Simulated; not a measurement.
# OTa2Si6, r2SCAN: a self-consistent calculation at fixed positions

Program: an electronic-structure code (development build), plane waves with its own PAW datasets. The cell is a crystal's, with a point defect. It was generated, and needn't be a real material.

## Input

Lengths are in Å, energies in eV and positions fractional. Keys for the starting density, mixing and convergence are left out.

```yaml
crystal:
  lattice:
    - [4.62361, 0.116049, -0.036218]
    - [-2.211304, 4.000567, 0.001898]
    - [-0.04974, -0.025707, 6.412269]
  atoms:
    - { symbol: O, position: [0.450663, 0.968247, 0.019436] }
    - { symbol: Ta, position: [0.525207, 0.480953, 0.657897] }
    - { symbol: Ta, position: [0.033983, 0.576868, 0.35101] }
    - { symbol: Si, position: [0.232237, 0.345304, 0.005297] }
    - { symbol: Si, position: [0.829072, 0.166324, 0.685279] }
    - { symbol: Si, position: [0.689017, 0.879526, 0.36523] }
    - { symbol: Si, position: [0.829938, 0.670017, 0.996619] }
    - { symbol: Si, position: [0.186995, 0.868649, 0.648262] }
    - { symbol: Si, position: [0.299114, 0.115397, 0.338039] }
kpoints:
  mp_grid: { grid: [5, 5, 3], shift: [0.5, 0.0, 0.5] }
magnetization:
  spin_polarized: false
scf:
  occupations: { method: fermi_dirac }
  lower_state_search: "off"
hamiltonian:
  pseudopotentials: { kind: paw }
  xc: r2scan
total_charge: -1
basis:
  ecutwfc: 500
```

## Result

- Free energy: -24271.0489 eV per cell, -2696.7832 eV per atom (its zero depends on the PAW datasets)
- Energy extrapolated to zero smearing: -24270.9823 eV per cell
- Valence electrons: 57
- k-points at the start of the run: 38
- Spin: not polarised

Electrons near each atom are the smooth valence density's integral over a sphere (radii in Å: O 0.95, Ta 1.40, Si 1.40). The spheres may overlap, only waves up to 11 Å⁻¹ are summed, and the values aren't ionic charges.

| Atom | Electrons |
|---|---|
| O 1 | 5.53 |
| Ta 2 | 11.91 |
| Ta 3 | 12.05 |
| Si 4 | 3.57 |
| Si 5 | 3.83 |
| Si 6 | 3.94 |
| Si 7 | 3.59 |
| Si 8 | 4.23 |
| Si 9 | 4.33 |

Long-wave Fourier components of the smooth valence density, as its integral over the cell times exp(-iG·r), in electrons:

| h k l | d, Å | Re | Im |
|---|---|---|---|
| 0 0 1 | 6.412 | -7.68 | 0.02 |
| 1 0 0 | 4.102 | -3.38 | -2.41 |
| 0 1 0 | 4.055 | -8.35 | 3.96 |
| 1 -1 0 | 3.930 | -2.93 | -5.81 |
| 1 0 -1 | 3.483 | -1.05 | 9.07 |
| 0 1 -1 | 3.438 | 5.01 | 0.79 |
| 1 0 1 | 3.429 | -6.88 | -11.1 |
| 0 1 1 | 3.416 | 13.0 | -2.78 |
| 1 -1 -1 | 3.365 | -2.38 | -8.71 |
| 1 -1 1 | 3.337 | -2.59 | 12.1 |
| 0 0 2 | 3.206 | 0.23 | -0.57 |
| 1 0 -2 | 2.547 | -4.33 | -11.2 |
| 0 1 -2 | 2.524 | 9.11 | 1.04 |
| 0 1 2 | 2.506 | 3.31 | 0.33 |

This state isn't known to be the ground state.
